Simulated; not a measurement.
# Li2, PBE: a self-consistent calculation at fixed positions

Program: an electronic-structure code (development build), plane waves with its own PAW datasets. The system is an isolated atom, molecule or cluster in a periodic box.

## Input

Lengths are in Å, energies in eV and positions fractional. Keys for the starting density, mixing and convergence are left out.

```yaml
crystal:
  lattice:
    - [11.213913, 0.0, 0.0]
    - [0.0, 11.19708, 0.0]
    - [0.0, 0.0, 13.603964]
  atoms:
    - { symbol: Li, position: [0.5565605, 0.550342757, 0.624231123], spin: 1.0 }
    - { symbol: Li, position: [0.4434395, 0.449657243, 0.375768877], spin: -1.0 }
kpoints:
  mp_grid: { grid: [1, 1, 1], shift: [0.0, 0.0, 0.0] }
magnetization:
  spin_polarized: true
scf:
  occupations: { method: gaussian, width: 0.029 }
hamiltonian:
  pseudopotentials: { kind: paw }
  xc: pbe
basis:
  ecutwfc: 420
```

## Result

- Free energy: -406.6599 eV per cell, -203.3299 eV per atom (its zero depends on the PAW datasets)
- Energy extrapolated to zero smearing: -406.6599 eV per cell
- Valence electrons: 6
- k-points at the start of the run: 1
- Spin: collinear
- Total spin moment of the cell: about 0.0 μB

Electrons near each atom are the smooth valence density's integral over a sphere (radii in Å: Li 1.40). The spheres may overlap, only waves up to 11 Å⁻¹ are summed, and the values aren't ionic charges. The spin moments are the program's own, from other spheres that don't overlap.

| Atom | Electrons | Spin moment, μB |
|---|---|---|
| Li 1 | 2.21 | 0.18 |
| Li 2 | 2.21 | -0.18 |

Long-wave Fourier components of the smooth valence density, as its integral over the cell times exp(-iG·r), in electrons:

| h k l | d, Å | Re | Im |
|---|---|---|---|
| 0 0 1 | 13.604 | -4.18 | 0.00 |
| 1 0 0 | 11.214 | -5.20 | 0.00 |
| 0 1 0 | 11.197 | -5.27 | 0.00 |
| 1 0 1 | 8.653 | 2.48 | 0.00 |
| 1 0 -1 | 8.653 | 4.82 | 0.00 |
| 0 1 1 | 8.645 | 2.64 | 0.00 |
| 0 1 -1 | 8.645 | 4.74 | 0.00 |
| 1 1 0 | 7.923 | 4.12 | 0.00 |
| 1 -1 0 | 7.923 | 5.14 | 0.00 |
| 1 1 1 | 6.847 | -0.90 | 0.00 |
| 1 1 -1 | 6.847 | -4.90 | 0.00 |
| 1 -1 1 | 6.847 | -3.48 | 0.00 |
| 1 -1 -1 | 6.847 | -3.73 | 0.00 |
| 0 0 2 | 6.802 | 0.40 | 0.00 |

This state isn't known to be the ground state.
